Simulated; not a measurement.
# K2NiO2, HSE06: a self-consistent calculation at fixed positions

Program: an electronic-structure code (development build), plane waves with its own PAW datasets. The cell is strained, with displaced atoms. It was generated, and needn't be a real material.

## Input

Lengths are in Å, energies in eV and positions fractional. Keys for the starting density, mixing and convergence are left out.

```yaml
crystal:
  lattice:
    - [0.022993, 3.875435, 0.035497]
    - [3.992231, 0.022993, -0.042593]
    - [2.076781, 1.891568, -6.532187]
  atoms:
    - { symbol: K, position: [0.666445, 0.644426, 0.688177] }
    - { symbol: K, position: [0.325345, 0.34093, 0.318088] }
    - { symbol: Ni, position: [0.996859, 0.998601, 0.003665], spin: 2.0 }
    - { symbol: O, position: [0.856624, 0.886713, 0.265414] }
    - { symbol: O, position: [0.14243, 0.13877, 0.746522] }
kpoints:
  mp_grid: { grid: [5, 5, 3], shift: [0, 0, 0] }
magnetization:
  spin_polarized: true
scf:
  occupations: { method: fermi_dirac }
hamiltonian:
  pseudopotentials: { kind: paw }
  xc: hse06
basis:
  ecutwfc: 420
```

## Result

- Free energy: -10050.9070 eV per cell, -2010.1814 eV per atom (its zero depends on the PAW datasets)
- Energy extrapolated to zero smearing: -10050.9070 eV per cell
- Valence electrons: 48
- k-points at the start of the run: 38
- Spin: collinear
- Total spin moment of the cell: about 2.0 μB

Electrons near each atom are the smooth valence density's integral over a sphere (radii in Å: K 1.40, Ni 1.38, O 0.95). The spheres may overlap, only waves up to 11 Å⁻¹ are summed, and the values aren't ionic charges. The spin moments are the program's own, from other spheres that don't overlap.

| Atom | Electrons | Spin moment, μB |
|---|---|---|
| K 1 | 7.85 | 0.00 |
| K 2 | 7.86 | 0.00 |
| Ni 3 | 18.56 | 1.42 |
| O 4 | 5.67 | 0.25 |
| O 5 | 5.70 | 0.25 |

Long-wave Fourier components of the smooth valence density, as its integral over the cell times exp(-iG·r), in electrons:

| h k l | d, Å | Re | Im |
|---|---|---|---|
| 0 0 1 | 6.527 | 9.92 | -0.25 |
| 0 1 1 | 3.840 | 15.4 | -1.20 |
| 0 1 0 | 3.794 | 15.0 | -0.77 |
| 1 0 0 | 3.733 | 15.4 | 0.16 |
| 1 0 1 | 3.696 | 14.9 | -0.36 |
| 0 0 2 | 3.263 | -3.15 | 0.38 |
| 0 1 2 | 2.973 | 16.3 | 0.66 |
| 1 0 -1 | 2.920 | 15.8 | 0.72 |
| 0 1 -1 | 2.910 | 16.2 | 1.34 |
| 1 0 2 | 2.868 | 16.3 | -0.02 |
| 1 1 1 | 2.797 | 31.0 | -0.43 |
| 1 -1 0 | 2.764 | 30.6 | 0.67 |
| 1 1 2 | 2.573 | 9.22 | -0.30 |
| 1 -1 -1 | 2.571 | 6.63 | 0.25 |

This state isn't known to be the ground state.
